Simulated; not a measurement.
# MgCa3, HSE06: a self-consistent calculation at fixed positions

Program: an electronic-structure code (development build), plane waves with its own PAW datasets. The cell is a known structure type with other elements put in, at an estimated volume. It was generated, and needn't be a real material.

## Input

Lengths are in Å, energies in eV and positions fractional. Keys for the starting density, mixing and convergence are left out.

```yaml
crystal:
  lattice:
    - [4.566307, 0.0, 0.0]
    - [0.0, 4.566307, 0.0]
    - [0.0, 0.0, 4.566307]
  atoms:
    - { symbol: Mg, position: [0.0, 0.0, 0.0] }
    - { symbol: Ca, position: [0.0, 0.5, 0.5] }
    - { symbol: Ca, position: [0.5, 0.0, 0.5] }
    - { symbol: Ca, position: [0.5, 0.5, 0.0] }
kpoints:
  mp_grid: { grid: [2, 2, 2], shift: [0, 0, 0] }
magnetization:
  spin_polarized: false
scf:
  occupations: { method: fermi_dirac }
hamiltonian:
  pseudopotentials: { kind: paw }
  xc: hse06
basis:
  ecutwfc: 420
```

## Result

The hybrid ran on the mesh above. Its free energy and density were then corrected to a 4×4×4 mesh, by adding the change that a PBE run showed between the two meshes.

- Free energy: -7374.7302 eV per cell, -1843.6825 eV per atom (its zero depends on the PAW datasets)
- Valence electrons: 40
- k-points at the start of the run: 4
- Spin: not polarised

Electrons near each atom are the smooth valence density's integral over a sphere (radii in Å: Mg 1.40, Ca 1.40). The spheres may overlap, only waves up to 11 Å⁻¹ are summed, and the values aren't ionic charges.

| Atom | Electrons |
|---|---|
| Mg 1 | 9.08 |
| Ca 2 | 8.62 |
| Ca 3 | 8.62 |
| Ca 4 | 8.62 |

Long-wave Fourier components of the smooth valence density, as its integral over the cell times exp(-iG·r), in electrons:

| h k l | d, Å | Re | Im |
|---|---|---|---|
| 0 0 1 | 4.566 | 0.94 | 0.00 |
| 0 1 0 | 4.566 | 0.94 | 0.00 |
| 1 0 0 | 4.566 | 0.94 | 0.00 |
| 0 1 1 | 3.229 | 1.48 | 0.00 |
| 0 1 -1 | 3.229 | 1.48 | 0.00 |
| 1 0 1 | 3.229 | 1.48 | 0.00 |
| 1 0 -1 | 3.229 | 1.48 | 0.00 |
| 1 1 0 | 3.229 | 1.48 | 0.00 |
| 1 -1 0 | 3.229 | 1.48 | 0.00 |
| 1 1 1 | 2.636 | 21.4 | 0.00 |
| 1 1 -1 | 2.636 | 21.4 | 0.00 |
| 1 -1 1 | 2.636 | 21.4 | 0.00 |
| 1 -1 -1 | 2.636 | 21.4 | 0.00 |
| 0 0 2 | 2.283 | 19.3 | 0.00 |

This state isn't known to be the ground state.
